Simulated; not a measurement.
# Dy2Pd2K2O6, a composed functional: a self-consistent calculation at fixed positions

Program: an electronic-structure code (development build), plane waves with its own PAW datasets. The cell is a known structure type with other elements put in, then strained and with its atoms displaced. It was generated, and needn't be a real material.

## Input

Lengths are in Å, energies in eV and positions fractional. Keys for the starting density, mixing and convergence are left out.

```yaml
crystal:
  lattice:
    - [-0.001914, 3.885052, -0.001854]
    - [6.464483, -1.945717, 0.005869]
    - [1.830469, 0.002444, -6.966894]
  atoms:
    - { symbol: Dy, position: [0.625911, 0.301941, 0.930891] }
    - { symbol: Dy, position: [0.33582, 0.696618, 0.081914] }
    - { symbol: Pd, position: [0.015653, 0.026334, 0.23185] }
    - { symbol: Pd, position: [0.00611, 0.993621, 0.764334] }
    - { symbol: K, position: [0.352474, 0.708823, 0.569302] }
    - { symbol: K, position: [0.680135, 0.293912, 0.426629] }
    - { symbol: O, position: [0.843388, 0.644794, 0.869303] }
    - { symbol: O, position: [0.168226, 0.340963, 0.119946] }
    - { symbol: O, position: [0.482103, 0.003549, 0.775516] }
    - { symbol: O, position: [0.515244, 0.018597, 0.178426] }
    - { symbol: O, position: [0.149389, 0.302165, 0.741912] }
    - { symbol: O, position: [0.885726, 0.712586, 0.261923] }
kpoints:
  mp_grid: { grid: [5, 3, 3], shift: [0.0, 0.0, 0.5] }
magnetization:
  spin_polarized: false
scf:
  occupations: { method: fermi_dirac }
  lower_state_search: "off"
hamiltonian:
  pseudopotentials: { kind: paw }
  xc: { exchange: { slater: 0.66, rpbe: 0.34 }, correlation: pbe }
basis:
  ecutwfc: 420
```

## Result

- Free energy: -40872.7464 eV per cell, -3406.0622 eV per atom (its zero depends on the PAW datasets)
- Energy extrapolated to zero smearing: -40871.9492 eV per cell
- Valence electrons: 130
- k-points at the start of the run: 23
- Spin: not polarised

Electrons near each atom are the smooth valence density's integral over a sphere (radii in Å: Dy 1.40, Pd 1.40, K 1.40, O 0.95). The spheres may overlap, only waves up to 11 Å⁻¹ are summed, and the values aren't ionic charges.

| Atom | Electrons |
|---|---|
| Dy 1 | 18.10 |
| Dy 2 | 17.97 |
| Pd 3 | 17.81 |
| Pd 4 | 17.82 |
| K 5 | 7.90 |
| K 6 | 7.91 |
| O 7 | 5.58 |
| O 8 | 5.64 |
| O 9 | 5.71 |
| O 10 | 5.71 |
| O 11 | 5.60 |
| O 12 | 5.62 |

Long-wave Fourier components of the smooth valence density, as its integral over the cell times exp(-iG·r), in electrons:

| h k l | d, Å | Re | Im |
|---|---|---|---|
| 0 0 1 | 6.968 | 31.9 | -0.60 |
| 0 1 0 | 6.253 | 18.1 | -2.94 |
| 0 1 1 | 5.380 | 4.86 | -1.48 |
| 0 1 -1 | 4.159 | -12.5 | -1.97 |
| 1 -1 0 | 3.711 | 1.86 | -2.66 |
| 1 0 0 | 3.709 | 4.99 | -4.30 |
| 0 0 2 | 3.484 | -18.9 | -3.76 |
| 0 1 2 | 3.436 | -16.7 | -2.88 |
| 1 0 1 | 3.382 | -11.1 | -4.04 |
| 1 -1 -1 | 3.382 | -11.4 | -4.57 |
| 1 -1 1 | 3.179 | 2.81 | -0.76 |
| 1 0 -1 | 3.175 | -2.53 | -0.52 |
| 0 2 1 | 3.168 | -16.2 | 2.04 |
| 0 2 0 | 3.126 | -8.16 | -3.80 |

This state isn't known to be the ground state.
